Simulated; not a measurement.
# Ir16Y8B16, a composed functional: a self-consistent calculation at fixed positions

Program: an electronic-structure code (development build), plane waves with its own PAW datasets. The cell is a slab in vacuum. It was generated, and needn't be a real material.

## Input

Lengths are in Å, energies in eV and positions fractional. Keys for the starting density, mixing and convergence are left out.

```yaml
crystal:
  lattice:
    - [5.653929, 0.0, 0.0]
    - [1.150056, 3.358728, 0.0]
    - [0.0, 0.0, 44.93635107]
  atoms:
    - { symbol: Ir, position: [0.634316, 0.676267, 0.22642655] }
    - { symbol: Ir, position: [0.90829, 0.510794, 0.30914318] }
    - { symbol: Ir, position: [0.175966, 0.385073, 0.38976572] }
    - { symbol: Ir, position: [0.42385, 0.241928, 0.46407139] }
    - { symbol: Ir, position: [0.663662, 0.054967, 0.54598143] }
    - { symbol: Ir, position: [0.987052, 0.865847, 0.62484568] }
    - { symbol: Ir, position: [0.223472, 0.763395, 0.70054854] }
    - { symbol: Ir, position: [0.508607, 0.621137, 0.78117783] }
    - { symbol: Ir, position: [0.504696, 0.242955, 0.18915644] }
    - { symbol: Ir, position: [0.773765, 0.055529, 0.26790087] }
    - { symbol: Ir, position: [0.060477, 0.948472, 0.34532153] }
    - { symbol: Ir, position: [0.291094, 0.784959, 0.42758002] }
    - { symbol: Ir, position: [0.576153, 0.642068, 0.50696737] }
    - { symbol: Ir, position: [0.839876, 0.489943, 0.58415094] }
    - { symbol: Ir, position: [0.11427, 0.318804, 0.66079876] }
    - { symbol: Ir, position: [0.355924, 0.174154, 0.74362001] }
    - { symbol: "Y", position: [0.083582, 0.918517, 0.2114262] }
    - { symbol: "Y", position: [0.327643, 0.797443, 0.28713243] }
    - { symbol: "Y", position: [0.59625, 0.654562, 0.36715847] }
    - { symbol: "Y", position: [0.883192, 0.513985, 0.44761058] }
    - { symbol: "Y", position: [0.14026, 0.318519, 0.52834196] }
    - { symbol: "Y", position: [0.403675, 0.202715, 0.60379761] }
    - { symbol: "Y", position: [0.687364, 0.04434, 0.68516008] }
    - { symbol: "Y", position: [0.915991, 0.865044, 0.76218588] }
    - { symbol: B, position: [0.4185, 0.28358, 0.24254987] }
    - { symbol: B, position: [0.708933, 0.08665, 0.31883405] }
    - { symbol: B, position: [0.967915, 0.984552, 0.40092043] }
    - { symbol: B, position: [0.22376, 0.815902, 0.47403394] }
    - { symbol: B, position: [0.489174, 0.666486, 0.55310995] }
    - { symbol: B, position: [0.750034, 0.538662, 0.63337729] }
    - { symbol: B, position: [0.007881, 0.374446, 0.71440818] }
    - { symbol: B, position: [0.261723, 0.235482, 0.79263205] }
    - { symbol: B, position: [0.020466, 0.513034, 0.25941989] }
    - { symbol: B, position: [0.254027, 0.330757, 0.3369865] }
    - { symbol: B, position: [0.518246, 0.19104, 0.41669446] }
    - { symbol: B, position: [0.793957, 0.008608, 0.49386875] }
    - { symbol: B, position: [0.029368, 0.872745, 0.57785939] }
    - { symbol: B, position: [0.31334, 0.717837, 0.65360949] }
    - { symbol: B, position: [0.562329, 0.577099, 0.73330648] }
    - { symbol: B, position: [0.834107, 0.381136, 0.81084357] }
kpoints:
  mp_grid: { grid: [4, 5, 1], shift: [0.5, 0.5, 0.0] }
magnetization:
  spin_polarized: false
scf:
  occupations: { method: fermi_dirac }
  lower_state_search: "off"
hamiltonian:
  pseudopotentials: { kind: paw }
  xc: { exchange: b88, correlation: pbe }
efield:
  axis: 3
  dipole_correction: true
  amplitude: 0.205
basis:
  ecutwfc: 420
```

## Result

- Free energy: -225011.1003 eV per cell, -5625.2775 eV per atom (its zero depends on the PAW datasets)
- Energy extrapolated to zero smearing: -225010.7691 eV per cell
- Valence electrons: 408
- k-points at the start of the run: 10
- Spin: not polarised

Electrons near each atom are the smooth valence density's integral over a sphere (radii in Å: Ir 1.40, Y 1.40, B 1.15). The spheres may overlap, only waves up to 11 Å⁻¹ are summed, and the values aren't ionic charges.

| Atom | Electrons |
|---|---|
| Ir 1 | 16.27 |
| Ir 2 | 16.59 |
| Ir 3 | 16.52 |
| Ir 4 | 16.57 |
| Ir 5 | 16.68 |
| Ir 6 | 16.69 |
| Ir 7 | 16.45 |
| Ir 8 | 16.25 |
| Ir 9 | 15.92 |
| Ir 10 | 16.43 |
| Ir 11 | 16.54 |
| Ir 12 | 16.81 |
| Ir 13 | 16.49 |
| Ir 14 | 16.59 |
| Ir 15 | 16.65 |
| Ir 16 | 16.48 |
| Y 17 | 8.91 |
| Y 18 | 9.03 |
| Y 19 | 8.93 |
| Y 20 | 9.03 |
| Y 21 | 8.96 |
| Y 22 | 9.00 |
| Y 23 | 8.95 |
| Y 24 | 8.97 |
| B 25 | 2.86 |
| B 26 | 3.03 |
| B 27 | 2.99 |
| B 28 | 3.10 |
| B 29 | 3.33 |
| B 30 | 2.90 |
| B 31 | 2.85 |
| B 32 | 2.55 |
| B 33 | 2.92 |
| B 34 | 3.06 |
| B 35 | 3.00 |
| B 36 | 2.80 |
| B 37 | 3.19 |
| B 38 | 3.19 |
| B 39 | 3.02 |
| B 40 | 2.23 |

Long-wave Fourier components of the smooth valence density, as its integral over the cell times exp(-iG·r), in electrons:

| h k l | d, Å | Re | Im |
|---|---|---|---|
| 0 0 1 | 44.936 | -188 | -10.9 |
| 0 0 2 | 22.468 | -74.1 | -10.7 |
| 0 0 3 | 14.979 | 20.8 | 5.38 |
| 0 0 4 | 11.234 | 47.7 | 12.6 |
| 0 0 5 | 8.987 | 21.1 | 4.15 |
| 0 0 6 | 7.489 | -21.3 | -4.73 |
| 0 0 7 | 6.420 | -22.3 | -14.6 |
| 0 0 8 | 5.617 | -9.39 | -4.14 |
| 1 0 0 | 5.349 | -8.59 | -8.72 |
| 1 0 1 | 5.311 | 8.16 | 8.97 |
| 1 0 -1 | 5.311 | -29.1 | 8.57 |
| 1 0 2 | 5.204 | 10.9 | 3.55 |
| 1 0 -2 | 5.204 | -26.0 | 1.93 |
| 1 0 3 | 5.037 | 7.27 | -5.56 |

This state isn't known to be the ground state.
